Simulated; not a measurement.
# Pd2SmAl3, r2SCAN +U with spin-orbit coupling: a self-consistent calculation at fixed positions

Program: an electronic-structure code (development build), plane waves with its own PAW datasets. The cell matches entry 1522065 of the Crystallography Open Database, at 0.991 times its volume per atom.

## Input

Lengths are in Å, energies in eV and positions fractional. Keys for the starting density, mixing and convergence are left out.

```yaml
crystal:
  lattice:
    - [2.698541, 4.674008, 0.0]
    - [-2.698541, 4.674008, 0.0]
    - [0.0, 0.0, 4.187282]
  atoms:
    - { symbol: Pd, position: [0.3333, 0.3334, 0.0] }
    - { symbol: Pd, position: [0.6666, 0.6667, 0.0] }
    - { symbol: Sm, position: [0.0, 0.0, 0.0] }
    - { symbol: Al, position: [0.5, 0.5, 0.5] }
    - { symbol: Al, position: [0.5, 0.0, 0.5] }
    - { symbol: Al, position: [0.0, 0.5, 0.5] }
kpoints:
  mp_grid: { grid: [4, 4, 4], shift: [0.0, 0.0, 0.5] }
magnetization:
  noncollinear: true
  spin_orbit: true
scf:
  occupations: { method: fermi_dirac }
hamiltonian:
  pseudopotentials: { kind: paw_fr }
  xc: r2scan
  hubbard:
    projectors: all-electron-ortho-atomic
    sites: [{ species: Sm, l: f, u: 4.01, j: 0.49 }]
basis:
  ecutwfc: 500
```

## Result

- Free energy: -23818.8239 eV per cell, -3969.8040 eV per atom (its zero depends on the PAW datasets)
- Energy extrapolated to zero smearing: -23818.7610 eV per cell
- Valence electrons: 61
- k-points at the start of the run: 32 (the crystal's symmetry wasn't imposed)
- Spin: spinor wavefunctions, with every site's spin moment under 0.01 μB

Electrons near each atom are the smooth valence density's integral over a sphere (radii in Å: Pd 1.40, Sm 1.40, Al 1.40). The spheres may overlap, only waves up to 11 Å⁻¹ are summed, and the values aren't ionic charges.

| Atom | Electrons |
|---|---|
| Pd 1 | 17.53 |
| Pd 2 | 17.53 |
| Sm 3 | 13.77 |
| Al 4 | 2.32 |
| Al 5 | 2.32 |
| Al 6 | 2.32 |

Eigenvalues of the Hubbard occupation matrices (spin and orbital together):

- Sm 3 4f: 0.00 0.00 0.00 0.00 0.00 0.00 0.01 0.01 0.94 0.94 0.95 0.95 0.96 0.96

Long-wave Fourier components of the smooth valence density, as the integral over the cell of the density times exp(-iG·r), in electrons:

| h k l | d, Å | Re | Im |
|---|---|---|---|
| 0 1 0 | 4.674 | -4.46 | 0.00 |
| 1 0 0 | 4.674 | -4.46 | 0.00 |
| 1 1 0 | 4.674 | -4.45 | 0.00 |
| 0 0 1 | 4.187 | 36.0 | 0.00 |
| 1 0 1 | 3.119 | -2.37 | 0.00 |
| 1 0 -1 | 3.119 | -2.38 | 0.00 |
| 0 1 1 | 3.119 | -2.37 | 0.00 |
| 0 1 -1 | 3.119 | -2.38 | 0.00 |
| 1 1 1 | 3.119 | -2.37 | 0.00 |
| 1 1 -1 | 3.119 | -2.37 | 0.00 |
| 1 -1 0 | 2.699 | 28.8 | 0.01 |
| 2 1 0 | 2.699 | 28.8 | 0.01 |
| 1 2 0 | 2.699 | 28.8 | -0.01 |
| 0 2 0 | 2.337 | -2.49 | 0.01 |

This state isn't known to be the ground state. An open f shell has many self-consistent states, and a run often ends in a higher one.
